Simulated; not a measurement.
# S4Al2Cd, r2SCAN: a self-consistent calculation at fixed positions

Program: an electronic-structure code (development build), plane waves with its own PAW datasets. The cell is a known structure type with other elements put in, at an estimated volume. It was generated, and needn't be a real material.

## Input

Lengths are in Å, energies in eV and positions fractional. Keys for the starting density, mixing and convergence are left out.

```yaml
crystal:
  lattice:
    - [0.0, 5.510047, 0.0]
    - [5.510047, 0.0, 0.0]
    - [2.755024, 2.755024, -5.119828]
  atoms:
    - { symbol: S, position: [0.405, 0.405, 0.73] }
    - { symbol: S, position: [0.595, 0.135, 0.27] }
    - { symbol: S, position: [0.865, 0.865, 0.73] }
    - { symbol: S, position: [0.135, 0.595, 0.27] }
    - { symbol: Al, position: [0.75, 0.25, 0.5] }
    - { symbol: Al, position: [0.5, 0.5, 0.0] }
    - { symbol: Cd, position: [0.0, 0.0, 0.0] }
kpoints:
  mp_grid: { grid: [4, 4, 4], shift: [0.0, 0.0, 0.5] }
magnetization:
  spin_polarized: false
scf:
  occupations: { method: fermi_dirac, width: 0.0119 }
  lower_state_search: "off"
hamiltonian:
  pseudopotentials: { kind: paw }
  xc: r2scan
basis:
  ecutwfc: 500
```

## Result

- Free energy: -12980.3549 eV per cell, -1854.3364 eV per atom (its zero depends on the PAW datasets)
- Energy extrapolated to zero smearing: -12980.3549 eV per cell
- Valence electrons: 50
- k-points at the start of the run: 12
- Spin: not polarised

Electrons near each atom are the smooth valence density's integral over a sphere (radii in Å: S 1.32, Al 1.40, Cd 1.40). The spheres may overlap, only waves up to 11 Å⁻¹ are summed, and the values aren't ionic charges.

| Atom | Electrons |
|---|---|
| S 1 | 5.48 |
| S 2 | 5.48 |
| S 3 | 5.48 |
| S 4 | 5.48 |
| Al 5 | 2.39 |
| Al 6 | 2.45 |
| Cd 7 | 18.77 |

Long-wave Fourier components of the smooth valence density, as its integral over the cell times exp(-iG·r), in electrons:

| h k l | d, Å | Re | Im |
|---|---|---|---|
| 0 0 1 | 5.120 | 14.7 | 0.00 |
| 0 1 0 | 4.852 | 13.8 | -1.41 |
| 0 1 1 | 4.852 | 13.8 | 1.41 |
| 1 0 0 | 4.852 | 13.8 | 1.41 |
| 1 0 1 | 4.852 | 13.8 | -1.41 |
| 1 1 1 | 3.896 | 15.6 | 0.00 |
| 1 -1 0 | 3.896 | 15.6 | 0.00 |
| 1 1 0 | 3.100 | 14.7 | 11.1 |
| 1 -1 1 | 3.100 | 14.7 | 11.1 |
| 1 -1 -1 | 3.100 | 14.7 | -11.1 |
| 1 1 2 | 3.100 | 14.7 | -11.1 |
| 0 1 2 | 2.902 | 13.9 | -0.22 |
| 0 1 -1 | 2.902 | 13.9 | 0.22 |
| 1 0 2 | 2.902 | 13.9 | 0.22 |

This state isn't known to be the ground state.
